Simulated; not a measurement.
# O2N4H8C2, a composed functional: a self-consistent calculation at fixed positions

Program: an electronic-structure code (development build), plane waves with its own PAW datasets. The cell matches entry 1566506 of the Crystallography Open Database, at 1.014 times its volume per atom.

## Input

Lengths are in Å, energies in eV and positions fractional. Keys for the starting density, mixing and convergence are left out.

```yaml
crystal:
  lattice:
    - [5.60459556, 0.0, 0.0]
    - [0.0, 5.60459556, 0.0]
    - [0.0, 0.0, 4.70834256]
  atoms:
    - { symbol: O, position: [0.0, 0.5, 0.59624] }
    - { symbol: O, position: [0.5, 0.0, 0.40376] }
    - { symbol: "N", position: [0.14478, 0.64478, 0.1785] }
    - { symbol: "N", position: [0.64478, 0.85522, 0.8215] }
    - { symbol: "N", position: [0.85522, 0.35522, 0.1785] }
    - { symbol: "N", position: [0.35522, 0.14478, 0.8215] }
    - { symbol: H, position: [0.2552, 0.7552, 0.2858] }
    - { symbol: H, position: [0.7552, 0.7448, 0.7142] }
    - { symbol: H, position: [0.7448, 0.2448, 0.2858] }
    - { symbol: H, position: [0.2448, 0.2552, 0.7142] }
    - { symbol: H, position: [0.1429, 0.6429, 0.9645] }
    - { symbol: H, position: [0.6429, 0.8571, 0.0355] }
    - { symbol: H, position: [0.8571, 0.3571, 0.9645] }
    - { symbol: H, position: [0.3571, 0.1429, 0.0355] }
    - { symbol: C, position: [0.0, 0.5, 0.32826] }
    - { symbol: C, position: [0.5, 0.0, 0.67174] }
kpoints:
  mp_grid: { grid: [3, 3, 4], shift: [0.5, 0.5, 0.5] }
magnetization:
  spin_polarized: false
scf:
  occupations: { method: fermi_dirac }
  lower_state_search: "off"
hamiltonian:
  pseudopotentials: { kind: paw }
  xc:
    exchange: { pbe: { weight: 1.0, kappa: 0.669, mu: 0.262 } }
    correlation: pbesol
basis:
  ecutwfc: 420
```

## Result

- Free energy: -3327.6169 eV per cell, -207.9761 eV per atom (its zero depends on the PAW datasets)
- Energy extrapolated to zero smearing: -3327.6169 eV per cell
- Valence electrons: 48
- k-points at the start of the run: 6
- Spin: not polarised

Electrons near each atom are the smooth valence density's integral over a sphere (radii in Å: O 0.95, N 1.02, H 0.66, C 1.06). The spheres may overlap, only waves up to 11 Å⁻¹ are summed, and the values aren't ionic charges.

| Atom | Electrons |
|---|---|
| O 1 | 5.97 |
| O 2 | 5.97 |
| N 3 | 5.64 |
| N 4 | 5.64 |
| N 5 | 5.64 |
| N 6 | 5.64 |
| H 7 | 0.95 |
| H 8 | 0.95 |
| H 9 | 0.95 |
| H 10 | 0.95 |
| H 11 | 0.96 |
| H 12 | 0.96 |
| H 13 | 0.96 |
| H 14 | 0.96 |
| C 15 | 5.58 |
| C 16 | 5.58 |

Long-wave Fourier components of the smooth valence density, as its integral over the cell times exp(-iG·r), in electrons:

| h k l | d, Å | Re | Im |
|---|---|---|---|
| 0 0 1 | 4.708 | -1.86 | 0.00 |
| 1 1 0 | 3.963 | -22.6 | 0.00 |
| 1 -1 0 | 3.963 | -22.6 | 0.00 |
| 0 1 1 | 3.605 | 0.00 | 6.92 |
| 0 1 -1 | 3.605 | 0.00 | -6.92 |
| 1 0 1 | 3.605 | 0.00 | -6.92 |
| 1 0 -1 | 3.605 | 0.00 | 6.92 |
| 1 1 1 | 3.032 | 6.36 | -9.73 |
| 1 1 -1 | 3.032 | 6.36 | 9.73 |
| 1 -1 1 | 3.032 | 6.36 | 9.73 |
| 1 -1 -1 | 3.032 | 6.36 | -9.73 |
| 0 2 0 | 2.802 | 6.72 | 0.00 |
| 2 0 0 | 2.802 | 6.72 | 0.00 |
| 1 2 0 | 2.506 | -10.4 | 0.00 |

This state isn't known to be the ground state.
